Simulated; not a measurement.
# Br4Be2, a composed functional: a self-consistent calculation at fixed positions

Program: an electronic-structure code (development build), plane waves with its own PAW datasets. The cell matches entry 1526850 of the Crystallography Open Database, at 1.039 times its volume per atom.

## Input

Lengths are in Å, energies in eV and positions fractional. Keys for the starting density, mixing and convergence are left out.

```yaml
crystal:
  lattice:
    - [0.0, 0.0, 5.613432]
    - [5.639762, 0.0, 0.0]
    - [2.819881, 5.268606, -2.806716]
  atoms:
    - { symbol: Br, position: [0.11501, 0.09919, 0.23002] }
    - { symbol: Br, position: [0.88499, 0.90081, 0.76998] }
    - { symbol: Br, position: [0.38499, 0.32921, 0.76998] }
    - { symbol: Br, position: [0.61501, 0.67079, 0.23002] }
    - { symbol: Be, position: [0.25, 0.0, 0.0] }
    - { symbol: Be, position: [0.75, 0.0, 0.0] }
kpoints:
  mp_grid: { grid: [4, 4, 4], shift: [0.0, 0.0, 0.5] }
magnetization:
  spin_polarized: false
scf:
  occupations: { method: fermi_dirac }
  lower_state_search: "off"
hamiltonian:
  pseudopotentials: { kind: paw }
  xc: { exchange: { rpw86: 0.2, b88: 0.8 }, correlation: pbe }
basis:
  ecutwfc: 420
```

## Result

- Free energy: -11391.0515 eV per cell, -1898.5086 eV per atom (its zero depends on the PAW datasets)
- Energy extrapolated to zero smearing: -11391.0515 eV per cell
- Valence electrons: 32
- k-points at the start of the run: 17
- Spin: not polarised

Electrons near each atom are the smooth valence density's integral over a sphere (radii in Å: Br 1.40, Be 1.31). The spheres may overlap, only waves up to 11 Å⁻¹ are summed, and the values aren't ionic charges.

| Atom | Electrons |
|---|---|
| Br 1 | 6.16 |
| Br 2 | 6.16 |
| Br 3 | 6.16 |
| Br 4 | 6.16 |
| Be 5 | 2.11 |
| Be 6 | 2.11 |

Long-wave Fourier components of the smooth valence density, as its integral over the cell times exp(-iG·r), in electrons:

| h k l | d, Å | Re | Im |
|---|---|---|---|
| 0 0 1 | 5.269 | 5.14 | 0.00 |
| 0 1 0 | 4.972 | 5.69 | 0.00 |
| 0 1 1 | 4.972 | 5.69 | 0.00 |
| 1 1 1 | 3.175 | -12.2 | 0.00 |
| 1 1 -1 | 3.175 | 12.2 | 0.00 |
| 1 -1 0 | 3.175 | 12.2 | 0.00 |
| 1 -1 -2 | 3.175 | -12.2 | 0.00 |
| 0 1 2 | 2.982 | -0.63 | 0.00 |
| 0 1 -1 | 2.982 | -0.63 | 0.00 |
| 0 2 1 | 2.820 | -8.07 | 0.00 |
| 2 0 -1 | 2.807 | 9.38 | 0.00 |
| 0 0 2 | 2.634 | -7.56 | 0.00 |
| 0 2 0 | 2.486 | -0.45 | 0.00 |
| 0 2 2 | 2.486 | -0.45 | 0.00 |

This state isn't known to be the ground state.
